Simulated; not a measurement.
# Ba3Cd2Sb3, LDA with spin-orbit coupling: a self-consistent calculation at fixed positions

Program: an electronic-structure code (development build), plane waves with its own PAW datasets. The cell is a crystal's, with a point defect. It was generated, and needn't be a real material.

## Input

Lengths are in Å, energies in eV and positions fractional. Keys for the starting density, mixing and convergence are left out.

```yaml
crystal:
  lattice:
    - [-0.014022, 4.91847, -0.002207]
    - [8.980189, -2.484924, -0.009621]
    - [2.931626, -0.005143, -7.168785]
  atoms:
    - { symbol: Ba, position: [0.16635, 0.292, 0.428013] }
    - { symbol: Ba, position: [0.914794, 0.70465, 0.578903] }
    - { symbol: Ba, position: [0.055107, 0.008217, 0.029671] }
    - { symbol: Cd, position: [0.349239, 0.669805, 0.975782] }
    - { symbol: Cd, position: [0.642951, 0.330625, 0.075321] }
    - { symbol: Sb, position: [0.268749, 0.448569, 0.775447] }
    - { symbol: Sb, position: [0.797968, 0.604182, 0.215222] }
    - { symbol: Sb, position: [0.518292, 0.994254, 0.694449] }
kpoints:
  mp_grid: { grid: [4, 2, 3], shift: [0.5, 0.0, 0.0] }
magnetization:
  noncollinear: true
  spin_orbit: true
scf:
  occupations: { method: fermi_dirac }
hamiltonian:
  pseudopotentials: { kind: paw_fr }
  xc: lda
basis:
  ecutwfc: 420
```

## Result

- Free energy: -52612.7471 eV per cell, -6576.5934 eV per atom (its zero depends on the PAW datasets)
- Energy extrapolated to zero smearing: -52612.6746 eV per cell
- Valence electrons: 115
- k-points at the start of the run: 12
- Spin: spinor wavefunctions, with every site's spin moment under 0.01 μB

Electrons near each atom are the smooth valence density's integral over a sphere (radii in Å: Ba 1.40, Cd 1.40, Sb 1.40). The spheres may overlap, only waves up to 11 Å⁻¹ are summed, and the values aren't ionic charges.

| Atom | Electrons |
|---|---|
| Ba 1 | 7.33 |
| Ba 2 | 7.37 |
| Ba 3 | 7.33 |
| Cd 4 | 18.72 |
| Cd 5 | 18.68 |
| Sb 6 | 13.16 |
| Sb 7 | 13.18 |
| Sb 8 | 13.11 |

Long-wave Fourier components of the smooth valence density, as its integral over the cell times exp(-iG·r), in electrons:

| h k l | d, Å | Re | Im |
|---|---|---|---|
| 0 1 0 | 8.301 | -24.7 | 4.04 |
| 0 0 1 | 7.165 | 28.8 | 6.28 |
| 0 1 1 | 6.864 | -19.1 | 14.0 |
| 1 -1 0 | 4.723 | -4.65 | -2.38 |
| 1 0 0 | 4.709 | -16.0 | -3.72 |
| 0 1 -1 | 4.625 | -10.3 | -8.48 |
| 0 2 1 | 4.386 | -11.6 | 15.2 |
| 1 -1 -1 | 4.153 | 20.6 | 9.13 |
| 0 2 0 | 4.151 | 2.01 | -4.05 |
| 1 0 1 | 4.147 | 8.96 | -13.3 |
| 0 1 2 | 3.866 | -2.55 | -2.82 |
| 1 -1 1 | 3.763 | -31.9 | -9.39 |
| 1 0 -1 | 3.752 | -37.7 | 9.34 |
| 1 -2 0 | 3.687 | -0.25 | 2.03 |

This state isn't known to be the ground state.
